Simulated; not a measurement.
# F12Mn2Zn2, PBE: a self-consistent calculation at fixed positions

Program: an electronic-structure code (development build), plane waves with its own PAW datasets. The cell is a known structure type with other elements put in, at an estimated volume. It was generated, and needn't be a real material.

## Input

Lengths are in Å, energies in eV and positions fractional. Keys for the starting density, mixing and convergence are left out.

```yaml
crystal:
  lattice:
    - [2.49146484, 1.43844527, 4.59368696]
    - [-2.49146484, 4.31533681, 0.0]
    - [2.49146484, 7.19222836, -4.59368696]
  atoms:
    - { symbol: F, position: [0.0095, 0.624, 0.2345] }
    - { symbol: F, position: [0.5095, 0.624, 0.7345] }
    - { symbol: F, position: [0.341, 0.244, 0.566] }
    - { symbol: F, position: [0.841, 0.244, 0.066] }
    - { symbol: F, position: [0.1995, 0.907, 0.4245] }
    - { symbol: F, position: [0.6995, 0.907, 0.9245] }
    - { symbol: F, position: [0.4905, 0.376, 0.2655] }
    - { symbol: F, position: [0.9905, 0.376, 0.7655] }
    - { symbol: F, position: [0.159, 0.756, 0.934] }
    - { symbol: F, position: [0.659, 0.756, 0.434] }
    - { symbol: F, position: [0.3005, 0.093, 0.0755] }
    - { symbol: F, position: [0.8005, 0.093, 0.5755] }
    - { symbol: Mn, position: [0.0, 0.0, 0.0] }
    - { symbol: Mn, position: [0.5, 0.0, 0.5] }
    - { symbol: Zn, position: [0.0, 0.5, 0.5] }
    - { symbol: Zn, position: [0.5, 0.5, 0.0] }
kpoints:
  mp_grid: { grid: [4, 5, 3], shift: [0.0, 0.5, 0.5] }
magnetization:
  spin_polarized: true
  magnetic_field: -112.86
scf:
  occupations: { method: fermi_dirac }
hamiltonian:
  pseudopotentials: { kind: paw }
  xc: pbe
basis:
  ecutwfc: 420
```

## Result

- Free energy: -24139.9669 eV per cell, -1508.7479 eV per atom (its zero depends on the PAW datasets)
- Energy extrapolated to zero smearing: -24139.9668 eV per cell
- Valence electrons: 138
- k-points at the start of the run: 31
- Spin: collinear
- Total spin moment of the cell: about -6.0 μB

Electrons near each atom are the smooth valence density's integral over a sphere (radii in Å: F 0.96, Mn 1.40, Zn 1.40). The spheres may overlap, only waves up to 11 Å⁻¹ are summed, and the values aren't ionic charges. The spin moments are the program's own, from other spheres that don't overlap.

| Atom | Electrons | Spin moment, μB |
|---|---|---|
| F 1 | 6.69 | -0.03 |
| F 2 | 6.69 | -0.03 |
| F 3 | 6.69 | -0.03 |
| F 4 | 6.69 | -0.03 |
| F 5 | 6.69 | -0.03 |
| F 6 | 6.69 | -0.03 |
| F 7 | 6.69 | -0.03 |
| F 8 | 6.69 | -0.03 |
| F 9 | 6.69 | -0.03 |
| F 10 | 6.69 | -0.03 |
| F 11 | 6.69 | -0.03 |
| F 12 | 6.69 | -0.03 |
| Mn 13 | 15.78 | -2.43 |
| Mn 14 | 15.78 | -2.43 |
| Zn 15 | 11.21 | 0.00 |
| Zn 16 | 11.21 | 0.00 |

Long-wave Fourier components of the smooth valence density, as its integral over the cell times exp(-iG·r), in electrons:

| h k l | d, Å | Re | Im |
|---|---|---|---|
| 1 0 -1 | 4.594 | 16.6 | 0.00 |
| 1 0 1 | 4.118 | 8.38 | 0.00 |
| 0 1 0 | 4.118 | 8.38 | 0.00 |
| 0 1 2 | 4.118 | 8.38 | 0.00 |
| 0 0 2 | 3.657 | 46.8 | 0.00 |
| 1 -1 -1 | 3.657 | 46.8 | 0.00 |
| 1 1 1 | 3.657 | 46.8 | 0.00 |
| 2 0 0 | 2.692 | 29.9 | 0.00 |
| 1 1 -1 | 2.692 | 29.9 | 0.00 |
| 1 -1 -3 | 2.692 | 29.9 | 0.00 |
| 1 -1 1 | 2.491 | 4.87 | 0.00 |
| 1 1 3 | 2.491 | 4.87 | 0.00 |
| 0 2 2 | 2.491 | 4.87 | 0.00 |
| 1 0 -3 | 2.323 | 1.08 | 0.00 |

This state isn't known to be the ground state.
